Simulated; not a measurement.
# Ba2Ga2H2Sn5Au3Hf3, PBE: a self-consistent calculation at fixed positions

Program: an electronic-structure code (development build), plane waves with its own PAW datasets. The cell is a stack of two films. It was generated, and needn't be a real material.

## Input

Lengths are in Å, energies in eV and positions fractional. Keys for the starting density, mixing and convergence are left out.

```yaml
crystal:
  lattice:
    - [4.648045, 0.084881, 0.091104]
    - [-2.397532, -3.968871, -0.103403]
    - [0.453177, 0.332287, 22.950445]
  atoms:
    - { symbol: Ba, position: [0.853902, 0.7341, 0.066857] }
    - { symbol: Ba, position: [0.851698, 0.72854, 0.3042] }
    - { symbol: Ga, position: [0.182105, 0.398849, 0.196083] }
    - { symbol: Ga, position: [0.177314, 0.388821, 0.432571] }
    - { symbol: H, position: [0.176973, 0.377032, 0.038328] }
    - { symbol: H, position: [0.187844, 0.38274, 0.272223] }
    - { symbol: Sn, position: [0.51888, 0.053873, 0.171414] }
    - { symbol: Sn, position: [0.502225, 0.038135, 0.406757] }
    - { symbol: Au, position: [0.108761, 0.806955, 0.613319] }
    - { symbol: Au, position: [0.770211, 0.134187, 0.773896] }
    - { symbol: Au, position: [0.441564, 0.456285, 0.937404] }
    - { symbol: Sn, position: [0.778774, 0.124138, 0.530299] }
    - { symbol: Sn, position: [0.445461, 0.46785, 0.691948] }
    - { symbol: Sn, position: [0.111906, 0.80976, 0.855258] }
    - { symbol: Hf, position: [0.438121, 0.450269, 0.569512] }
    - { symbol: Hf, position: [0.11571, 0.800812, 0.732577] }
    - { symbol: Hf, position: [0.779043, 0.142394, 0.896601] }
kpoints:
  mp_grid: { grid: [5, 5, 1], shift: [0.0, 0.5, 0.0] }
magnetization:
  spin_polarized: false
scf:
  occupations: { method: fermi_dirac }
  lower_state_search: "off"
hamiltonian:
  pseudopotentials: { kind: paw }
  xc: pbe
basis:
  ecutwfc: 420
```

## Result

- Free energy: -136232.4728 eV per cell, -8013.6749 eV per atom (its zero depends on the PAW datasets)
- Energy extrapolated to zero smearing: -136232.3625 eV per cell
- Valence electrons: 253
- k-points at the start of the run: 13
- Spin: not polarised

Electrons near each atom are the smooth valence density's integral over a sphere (radii in Å: Ba 1.40, Ga 1.40, H 0.66, Sn 1.40, Au 1.40, Hf 1.40). The spheres may overlap, only waves up to 11 Å⁻¹ are summed, and the values aren't ionic charges.

| Atom | Electrons |
|---|---|
| Ba 1 | 7.35 |
| Ba 2 | 7.36 |
| Ga 3 | 12.07 |
| Ga 4 | 11.99 |
| H 5 | 0.59 |
| H 6 | 0.66 |
| Sn 7 | 12.36 |
| Sn 8 | 12.34 |
| Au 9 | 17.95 |
| Au 10 | 17.93 |
| Au 11 | 17.86 |
| Sn 12 | 12.47 |
| Sn 13 | 12.49 |
| Sn 14 | 12.49 |
| Hf 15 | 24.02 |
| Hf 16 | 24.09 |
| Hf 17 | 23.97 |

Long-wave Fourier components of the smooth valence density, as its integral over the cell times exp(-iG·r), in electrons:

| h k l | d, Å | Re | Im |
|---|---|---|---|
| 0 0 1 | 22.930 | -15.7 | 65.0 |
| 0 0 2 | 11.465 | -9.10 | 0.27 |
| 0 0 3 | 7.643 | -23.6 | 24.4 |
| 0 0 4 | 5.733 | -15.5 | 26.2 |
| 0 0 5 | 4.586 | 4.44 | 40.2 |
| 1 -1 0 | 4.061 | -6.68 | 7.26 |
| 1 -1 1 | 4.032 | 9.33 | 2.27 |
| 1 -1 -1 | 3.966 | -25.8 | 7.94 |
| 1 0 0 | 3.934 | -4.68 | -12.1 |
| 0 1 0 | 3.923 | 1.85 | -13.2 |
| 1 0 1 | 3.889 | 4.71 | 37.6 |
| 1 -1 2 | 3.887 | 2.00 | -2.69 |
| 0 1 -1 | 3.885 | 24.8 | -11.2 |
| 1 0 -1 | 3.865 | 9.28 | 8.67 |

This state isn't known to be the ground state.
